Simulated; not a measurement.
# Zn4Si2B8, a composed functional: a self-consistent calculation at fixed positions

Program: an electronic-structure code (development build), plane waves with its own PAW datasets. The cell is a known structure type with other elements put in, at an estimated volume. It was generated, and needn't be a real material.

## Input

Lengths are in Å, energies in eV and positions fractional. Keys for the starting density, mixing and convergence are left out.

```yaml
crystal:
  lattice:
    - [-3.463202, 3.463202, 3.194723]
    - [3.463202, -3.463202, 3.194723]
    - [3.463202, 3.463202, -3.194723]
  atoms:
    - { symbol: Zn, position: [0.375, 0.282, 0.407] }
    - { symbol: Zn, position: [0.718, 0.125, 0.093] }
    - { symbol: Zn, position: [0.875, 0.968, 0.593] }
    - { symbol: Zn, position: [0.032, 0.625, 0.907] }
    - { symbol: Si, position: [0.5, 0.5, 0.0] }
    - { symbol: Si, position: [0.25, 0.75, 0.5] }
    - { symbol: B, position: [0.6266, 0.4455, 0.7969] }
    - { symbol: B, position: [0.5545, 0.3514, 0.1811] }
    - { symbol: B, position: [0.6486, 0.8297, 0.2031] }
    - { symbol: B, position: [0.1703, 0.3734, 0.8189] }
    - { symbol: B, position: [0.1234, 0.4203, 0.3189] }
    - { symbol: B, position: [0.1955, 0.8766, 0.2969] }
    - { symbol: B, position: [0.1014, 0.8045, 0.6811] }
    - { symbol: B, position: [0.5797, 0.8986, 0.7031] }
kpoints:
  mp_grid: { grid: [4, 4, 4], shift: [0.5, 0.5, 0.5] }
magnetization:
  spin_polarized: false
scf:
  occupations: { method: gaussian, width: 0.0699 }
  lower_state_search: "off"
hamiltonian:
  pseudopotentials: { kind: paw }
  xc:
    exchange: { pbe: { weight: 1.0, kappa: 0.548, mu: 0.1084 } }
    correlation: pbesol
basis:
  ecutwfc: 420
```

## Result

- Free energy: -15502.8821 eV per cell, -1107.3487 eV per atom (its zero depends on the PAW datasets)
- Energy extrapolated to zero smearing: -15502.8737 eV per cell
- Valence electrons: 80
- k-points at the start of the run: 11
- Spin: not polarised

Electrons near each atom are the smooth valence density's integral over a sphere (radii in Å: Zn 1.40, Si 1.40, B 1.15). The spheres may overlap, only waves up to 11 Å⁻¹ are summed, and the values aren't ionic charges.

| Atom | Electrons |
|---|---|
| Zn 1 | 12.13 |
| Zn 2 | 12.13 |
| Zn 3 | 12.13 |
| Zn 4 | 12.13 |
| Si 5 | 6.09 |
| Si 6 | 6.09 |
| B 7 | 3.14 |
| B 8 | 3.14 |
| B 9 | 3.14 |
| B 10 | 3.14 |
| B 11 | 3.14 |
| B 12 | 3.14 |
| B 13 | 3.14 |
| B 14 | 3.14 |

Long-wave Fourier components of the smooth valence density, as its integral over the cell times exp(-iG·r), in electrons:

| h k l | d, Å | Re | Im |
|---|---|---|---|
| 0 1 0 | 4.696 | 3.75 | -3.75 |
| 0 1 -1 | 4.696 | 3.75 | 3.75 |
| 1 0 0 | 4.696 | 3.75 | 3.75 |
| 1 0 -1 | 4.696 | 3.75 | -3.75 |
| 1 -1 1 | 3.463 | -20.0 | 0.00 |
| 1 -1 -1 | 3.463 | -20.0 | 0.00 |
| 0 1 1 | 2.787 | -19.1 | 1.60 |
| 0 1 -2 | 2.787 | 1.60 | 19.1 |
| 1 0 1 | 2.787 | 1.60 | 19.1 |
| 1 0 -2 | 2.787 | -19.1 | 1.60 |
| 1 -2 0 | 2.787 | 1.60 | 19.1 |
| 1 -2 1 | 2.787 | -19.1 | 1.60 |
| 2 -1 0 | 2.787 | -19.1 | -1.60 |
| 2 -1 -1 | 2.787 | 1.60 | -19.1 |

This state isn't known to be the ground state.
